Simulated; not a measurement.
# Na2B2F8Si, a composed functional: a self-consistent calculation at fixed positions

Program: an electronic-structure code (development build), plane waves with its own PAW datasets. The cell is a crystal's, with a point defect. It was generated, and needn't be a real material.

## Input

Lengths are in Å, energies in eV and positions fractional. Keys for the starting density, mixing and convergence are left out.

```yaml
crystal:
  lattice:
    - [3.499338, 3.217706, -0.054287]
    - [3.578908, -3.304581, -0.155762]
    - [0.208661, -0.110059, -6.87641]
  atoms:
    - { symbol: Na, position: [0.636946, 0.343669, 0.750503] }
    - { symbol: Na, position: [0.358183, 0.640211, 0.251698] }
    - { symbol: B, position: [0.159595, 0.840187, 0.755528] }
    - { symbol: B, position: [0.84432, 0.152708, 0.252528] }
    - { symbol: F, position: [0.2798, 0.694447, 0.912855] }
    - { symbol: F, position: [0.711219, 0.295914, 0.414528] }
    - { symbol: F, position: [0.725804, 0.297857, 0.098069] }
    - { symbol: F, position: [0.301866, 0.701152, 0.586922] }
    - { symbol: F, position: [0.186975, 0.138277, 0.745864] }
    - { symbol: F, position: [0.81606, 0.8702, 0.258111] }
    - { symbol: F, position: [0.139086, 0.217754, 0.243181] }
    - { symbol: F, position: [0.860345, 0.791324, 0.753499] }
    - { symbol: Si, position: [0.235932, 0.233134, 0.503968] }
kpoints:
  mp_grid: { grid: [4, 4, 3], shift: [0.0, 0.5, 0.5] }
magnetization:
  spin_polarized: false
scf:
  occupations: { method: cold, width: 0.079 }
  lower_state_search: "off"
hamiltonian:
  pseudopotentials: { kind: paw }
  xc: { exchange: r2scan, correlation: pbesol }
total_charge: 2
basis:
  ecutwfc: 500
```

## Result

- Free energy: -10443.1464 eV per cell, -803.3190 eV per atom (its zero depends on the PAW datasets)
- Energy extrapolated to zero smearing: -10443.1464 eV per cell
- Valence electrons: 82
- k-points at the start of the run: 24
- Spin: not polarised

Electrons near each atom are the smooth valence density's integral over a sphere (radii in Å: Na 1.40, B 1.15, F 0.96, Si 1.40). The spheres may overlap, only waves up to 11 Å⁻¹ are summed, and the values aren't ionic charges.

| Atom | Electrons |
|---|---|
| Na 1 | 8.20 |
| Na 2 | 8.22 |
| B 3 | 5.24 |
| B 4 | 5.84 |
| F 5 | 6.87 |
| F 6 | 6.82 |
| F 7 | 6.90 |
| F 8 | 6.79 |
| F 9 | 6.89 |
| F 10 | 6.84 |
| F 11 | 6.86 |
| F 12 | 6.80 |
| Si 13 | 3.66 |

Long-wave Fourier components of the smooth valence density, as its integral over the cell times exp(-iG·r), in electrons:

| h k l | d, Å | Re | Im |
|---|---|---|---|
| 0 0 1 | 6.865 | -3.03 | -0.33 |
| 0 1 0 | 4.848 | -3.46 | -2.63 |
| 1 0 0 | 4.737 | -0.27 | -1.70 |
| 0 1 1 | 4.084 | -6.66 | 2.05 |
| 1 0 1 | 3.932 | 6.99 | 0.39 |
| 1 0 -1 | 3.867 | -4.47 | 1.62 |
| 0 1 -1 | 3.846 | 5.39 | 0.98 |
| 1 1 0 | 3.534 | 26.8 | 1.13 |
| 0 0 2 | 3.432 | -28.2 | -0.06 |
| 1 -1 0 | 3.259 | -1.67 | 1.53 |
| 1 1 1 | 3.221 | 0.04 | -0.21 |
| 1 1 -1 | 3.068 | 1.19 | 0.75 |
| 1 -1 -1 | 2.980 | -18.5 | -0.27 |
| 1 -1 1 | 2.910 | 15.7 | 0.15 |

This state isn't known to be the ground state.
